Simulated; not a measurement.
# As10Mo2Dy4, r2SCAN: a self-consistent calculation at fixed positions

Program: an electronic-structure code (development build), plane waves with its own PAW datasets. The cell is a known structure type with other elements put in, then strained and with its atoms displaced. It was generated, and needn't be a real material.

## Input

Lengths are in Å, energies in eV and positions fractional. Keys for the starting density, mixing and convergence are left out.

```yaml
crystal:
  lattice:
    - [0.005603, 6.576833, 0.015636]
    - [7.752623, -3.2818, 0.019205]
    - [0.68904, -0.016578, -7.19029]
  atoms:
    - { symbol: As, position: [0.087641, 0.005228, 0.734062] }
    - { symbol: As, position: [0.925554, 0.997887, 0.224082] }
    - { symbol: Mo, position: [0.500998, 0.509869, 0.987018] }
    - { symbol: Mo, position: [0.021451, 0.511484, 0.477324] }
    - { symbol: As, position: [0.522279, 0.79062, 0.930356] }
    - { symbol: As, position: [0.728137, 0.194109, 0.5414] }
    - { symbol: As, position: [0.495711, 0.199831, 0.068594] }
    - { symbol: As, position: [0.290995, 0.830262, 0.448035] }
    - { symbol: Dy, position: [0.675644, 0.78997, 0.581834] }
    - { symbol: Dy, position: [0.870684, 0.216487, 0.931131] }
    - { symbol: Dy, position: [0.338533, 0.222629, 0.444595] }
    - { symbol: Dy, position: [0.105047, 0.791391, 0.053878] }
    - { symbol: As, position: [0.329869, 0.454093, 0.67411] }
    - { symbol: As, position: [0.870943, 0.554541, 0.804177] }
    - { symbol: As, position: [0.711719, 0.557534, 0.277666] }
    - { symbol: As, position: [0.162737, 0.451511, 0.177498] }
kpoints:
  mp_grid: { grid: [3, 3, 3], shift: [0.0, 0.5, 0.0] }
magnetization:
  spin_polarized: false
scf:
  occupations: { method: fermi_dirac }
hamiltonian:
  pseudopotentials: { kind: paw }
  xc: r2scan
basis:
  ecutwfc: 500
```

## Result

- Free energy: -101041.9030 eV per cell, -6315.1189 eV per atom (its zero depends on the PAW datasets)
- Energy extrapolated to zero smearing: -101041.3236 eV per cell
- Valence electrons: 258
- k-points at the start of the run: 14
- Spin: not polarised

Electrons near each atom are the smooth valence density's integral over a sphere (radii in Å: As 1.40, Mo 1.40, Dy 1.40). The spheres may overlap, only waves up to 11 Å⁻¹ are summed, and the values aren't ionic charges.

| Atom | Electrons |
|---|---|
| As 1 | 14.02 |
| As 2 | 13.96 |
| Mo 3 | 12.83 |
| Mo 4 | 12.54 |
| As 5 | 14.21 |
| As 6 | 13.98 |
| As 7 | 14.03 |
| As 8 | 13.96 |
| Dy 9 | 17.87 |
| Dy 10 | 17.89 |
| Dy 11 | 17.91 |
| Dy 12 | 17.86 |
| As 13 | 14.22 |
| As 14 | 14.12 |
| As 15 | 14.12 |
| As 16 | 14.20 |

Long-wave Fourier components of the smooth valence density, as its integral over the cell times exp(-iG·r), in electrons:

| h k l | d, Å | Re | Im |
|---|---|---|---|
| 0 1 0 | 7.723 | -14.5 | 1.70 |
| 0 0 1 | 7.193 | 2.27 | 2.19 |
| 1 0 0 | 6.056 | 6.64 | 1.60 |
| 1 -1 0 | 6.046 | 10.2 | -2.02 |
| 0 1 1 | 5.523 | -8.05 | 4.85 |
| 0 1 -1 | 5.037 | 0.53 | 2.39 |
| 1 -1 -1 | 4.723 | 12.4 | -2.46 |
| 1 0 1 | 4.707 | -5.44 | 4.13 |
| 1 0 -1 | 4.562 | 18.9 | 9.34 |
| 1 -1 1 | 4.539 | -18.9 | 3.01 |
| 1 1 0 | 4.058 | 8.89 | 3.97 |
| 1 -2 0 | 4.050 | 3.09 | -7.07 |
| 0 2 0 | 3.861 | -8.34 | -0.65 |
| 1 -2 -1 | 3.648 | -37.2 | -7.03 |

This state isn't known to be the ground state.
